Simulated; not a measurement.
# CoZnCu2Se4, LDA +U: a self-consistent calculation at fixed positions

Program: an electronic-structure code (development build), plane waves with its own PAW datasets. The cell is a known structure type with other elements put in, then strained and with its atoms displaced. It was generated, and needn't be a real material.

## Input

Lengths are in Å, energies in eV and positions fractional. Keys for the starting density, mixing and convergence are left out.

```yaml
crystal:
  lattice:
    - [-0.197546, 5.3971, -0.084169]
    - [5.42946, -0.197546, 0.066475]
    - [2.550826, 2.682245, -5.581378]
  atoms:
    - { symbol: Co, position: [0.985156, 0.020314, 0.992803], spin: 3.0 }
    - { symbol: Zn, position: [0.479123, 0.490677, 0.002732] }
    - { symbol: Cu, position: [0.741701, 0.25316, 0.507407], spin: 1.0 }
    - { symbol: Cu, position: [0.245324, 0.765258, 0.486578], spin: 1.0 }
    - { symbol: Se, position: [0.394122, 0.392942, 0.759316] }
    - { symbol: Se, position: [0.584018, 0.139113, 0.249215] }
    - { symbol: Se, position: [0.838947, 0.838589, 0.760291] }
    - { symbol: Se, position: [0.147536, 0.604162, 0.256534] }
kpoints:
  mp_grid: { grid: [4, 4, 3], shift: [0.5, 0.5, 0.0] }
magnetization:
  spin_polarized: true
scf:
  occupations: { method: fermi_dirac, width: 0.0249 }
hamiltonian:
  pseudopotentials: { kind: paw }
  xc: lda
  hubbard:
    projectors: all-electron-ortho-atomic
    sites:
      - { species: Co, l: d, u: 5.3, j: 0.68 }
      - { species: Cu, l: d, u: 7.05, j: 0.48 }
    double_counting: amf
basis:
  ecutwfc: 420
```

## Result

- Free energy: -42954.8787 eV per cell, -5369.3598 eV per atom (its zero depends on the PAW datasets)
- Energy extrapolated to zero smearing: -42954.8745 eV per cell
- Valence electrons: 131
- k-points at the start of the run: 24
- Spin: collinear
- Total spin moment of the cell: about 0.5 μB

Electrons near each atom are the smooth valence density's integral over a sphere (radii in Å: Co 1.39, Zn 1.40, Cu 1.40, Se 1.40). The spheres may overlap, only waves up to 11 Å⁻¹ are summed, and the values aren't ionic charges. The spin moments are the program's own, from other spheres that don't overlap.

| Atom | Electrons | Spin moment, μB |
|---|---|---|
| Co 1 | 16.17 | 0.66 |
| Zn 2 | 12.30 | -0.01 |
| Cu 3 | 18.64 | -0.05 |
| Cu 4 | 18.87 | -0.06 |
| Se 5 | 15.36 | 0.00 |
| Se 6 | 15.26 | -0.01 |
| Se 7 | 15.25 | 0.00 |
| Se 8 | 15.25 | -0.04 |

Long-wave Fourier components of the smooth valence density, as its integral over the cell times exp(-iG·r), in electrons:

| h k l | d, Å | Re | Im |
|---|---|---|---|
| 0 0 1 | 5.569 | -7.63 | -0.15 |
| 0 1 0 | 4.915 | 0.24 | -1.64 |
| 1 0 1 | 4.904 | -5.03 | 1.61 |
| 0 1 1 | 4.830 | 0.59 | -3.19 |
| 1 0 0 | 4.794 | -2.82 | -0.86 |
| 1 -1 0 | 3.965 | -7.63 | -0.42 |
| 1 1 1 | 3.688 | -7.53 | 2.03 |
| 1 -1 1 | 3.289 | 52.3 | 52.2 |
| 1 -1 -1 | 3.174 | 53.3 | -38.8 |
| 1 0 2 | 3.099 | 13.6 | 2.89 |
| 0 1 -1 | 3.095 | 5.37 | -1.59 |
| 1 1 2 | 3.082 | 51.0 | -40.2 |
| 1 1 0 | 3.068 | 46.1 | 43.2 |
| 0 1 2 | 3.031 | 4.66 | -2.35 |

This state isn't known to be the ground state.
